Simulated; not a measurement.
# Cu4Eu2, r2SCAN: a self-consistent calculation at fixed positions

Program: an electronic-structure code (development build), plane waves with its own PAW datasets. The cell is a known structure type with other elements put in, at an estimated volume. It was generated, and needn't be a real material.

## Input

Lengths are in Å, energies in eV and positions fractional. Keys for the starting density, mixing and convergence are left out.

```yaml
crystal:
  lattice:
    - [-2.259419, 3.624202, 3.823536]
    - [4.518837, 0.0, 0.0]
    - [2.259419, 3.624202, -3.823536]
  atoms:
    - { symbol: Cu, position: [0.2165, 0.1659, 0.8847] }
    - { symbol: Cu, position: [0.6153, 0.1659, 0.2835] }
    - { symbol: Cu, position: [0.7835, 0.8341, 0.1153] }
    - { symbol: Cu, position: [0.3847, 0.8341, 0.7165] }
    - { symbol: Eu, position: [0.7883, 0.5383, 0.7117] }
    - { symbol: Eu, position: [0.2117, 0.4617, 0.2883] }
kpoints:
  mp_grid: { grid: [4, 5, 4], shift: [0.5, 0.5, 0.5] }
magnetization:
  spin_polarized: false
scf:
  occupations: { method: fermi_dirac }
  lower_state_search: standard
hamiltonian:
  pseudopotentials: { kind: paw }
  xc: r2scan
basis:
  ecutwfc: 500
```

## Result

- Free energy: -44071.1961 eV per cell, -7345.1994 eV per atom (its zero depends on the PAW datasets)
- Energy extrapolated to zero smearing: -44071.0472 eV per cell
- Valence electrons: 110
- k-points at the start of the run: 26
- Spin: not polarised

Electrons near each atom are the smooth valence density's integral over a sphere (radii in Å: Cu 1.40, Eu 1.40). The spheres may overlap, only waves up to 11 Å⁻¹ are summed, and the values aren't ionic charges.

| Atom | Electrons |
|---|---|
| Cu 1 | 18.42 |
| Cu 2 | 18.42 |
| Cu 3 | 18.42 |
| Cu 4 | 18.42 |
| Eu 5 | 14.71 |
| Eu 6 | 14.71 |

Long-wave Fourier components of the smooth valence density, as its integral over the cell times exp(-iG·r), in electrons:

| h k l | d, Å | Re | Im |
|---|---|---|---|
| 0 0 1 | 5.261 | 12.2 | 0.00 |
| 1 0 0 | 5.261 | -12.2 | 0.00 |
| 1 -1 -1 | 3.890 | 9.86 | 0.00 |
| 0 1 0 | 3.890 | 9.85 | 0.00 |
| 1 0 -1 | 3.824 | -11.0 | 0.00 |
| 1 0 1 | 3.624 | 28.5 | 0.00 |
| 0 1 -1 | 2.708 | 23.1 | 0.00 |
| 1 1 0 | 2.708 | -23.1 | 0.00 |
| 1 -1 -2 | 2.708 | 23.1 | 0.00 |
| 2 -1 -1 | 2.708 | -23.1 | 0.00 |
| 0 1 2 | 2.652 | 38.8 | 0.00 |
| 2 -1 0 | 2.652 | 38.8 | 0.00 |
| 1 1 1 | 2.652 | 38.8 | 0.00 |
| 1 -1 1 | 2.652 | 38.8 | 0.00 |

This state isn't known to be the ground state.
